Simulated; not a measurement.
# Ir2B2Ta, r2SCAN: a self-consistent calculation at fixed positions

Program: an electronic-structure code (development build), plane waves with its own PAW datasets. The cell is a crystal's, with a point defect. It was generated, and needn't be a real material.

## Input

Lengths are in Å, energies in eV and positions fractional. Keys for the starting density, mixing and convergence are left out.

```yaml
crystal:
  lattice:
    - [-0.107802, 3.217767, 0.068818]
    - [2.951512, -0.107802, 0.00554]
    - [1.410057, 1.408423, -6.199821]
  atoms:
    - { symbol: Ir, position: [0.402211, 0.3741, 0.255253] }
    - { symbol: Ir, position: [0.638499, 0.615632, 0.765414] }
    - { symbol: B, position: [0.793291, 0.300942, 0.46688] }
    - { symbol: B, position: [0.280047, 0.730991, 0.497321] }
    - { symbol: Ta, position: [0.079119, 0.993006, 0.990438] }
kpoints:
  mp_grid: { grid: [6, 6, 3], shift: [0.5, 0.5, 0.5] }
magnetization:
  spin_polarized: false
scf:
  occupations: { method: fermi_dirac, width: 0.0116 }
  lower_state_search: "off"
hamiltonian:
  pseudopotentials: { kind: paw }
  xc: r2scan
basis:
  ecutwfc: 500
```

## Result

- Free energy: -34154.0882 eV per cell, -6830.8176 eV per atom (its zero depends on the PAW datasets)
- Energy extrapolated to zero smearing: -34154.0870 eV per cell
- Valence electrons: 53
- k-points at the start of the run: 54
- Spin: not polarised

Electrons near each atom are the smooth valence density's integral over a sphere (radii in Å: Ir 1.40, B 1.15, Ta 1.40). The spheres may overlap, only waves up to 11 Å⁻¹ are summed, and the values aren't ionic charges.

| Atom | Electrons |
|---|---|
| Ir 1 | 16.73 |
| Ir 2 | 16.48 |
| B 3 | 3.07 |
| B 4 | 3.07 |
| Ta 5 | 11.69 |

Long-wave Fourier components of the smooth valence density, as its integral over the cell times exp(-iG·r), in electrons:

| h k l | d, Å | Re | Im |
|---|---|---|---|
| 0 0 1 | 6.232 | 6.93 | 0.05 |
| 1 0 0 | 3.142 | -8.98 | -1.46 |
| 0 0 2 | 3.116 | -10.9 | 4.24 |
| 1 0 1 | 3.075 | -7.65 | -0.17 |
| 0 1 0 | 2.871 | -8.26 | -0.15 |
| 0 1 1 | 2.863 | -7.08 | 1.13 |
| 1 0 -1 | 2.597 | 15.4 | -3.46 |
| 1 0 2 | 2.486 | 15.2 | -4.79 |
| 0 1 -1 | 2.410 | 15.6 | 0.82 |
| 0 1 2 | 2.397 | 15.1 | -0.25 |
| 1 -1 0 | 2.250 | 15.9 | -4.21 |
| 1 -1 -1 | 2.135 | 4.95 | -2.52 |
| 1 -1 1 | 2.099 | 4.59 | -1.76 |
| 1 1 1 | 2.098 | 14.5 | -3.15 |

This state isn't known to be the ground state.
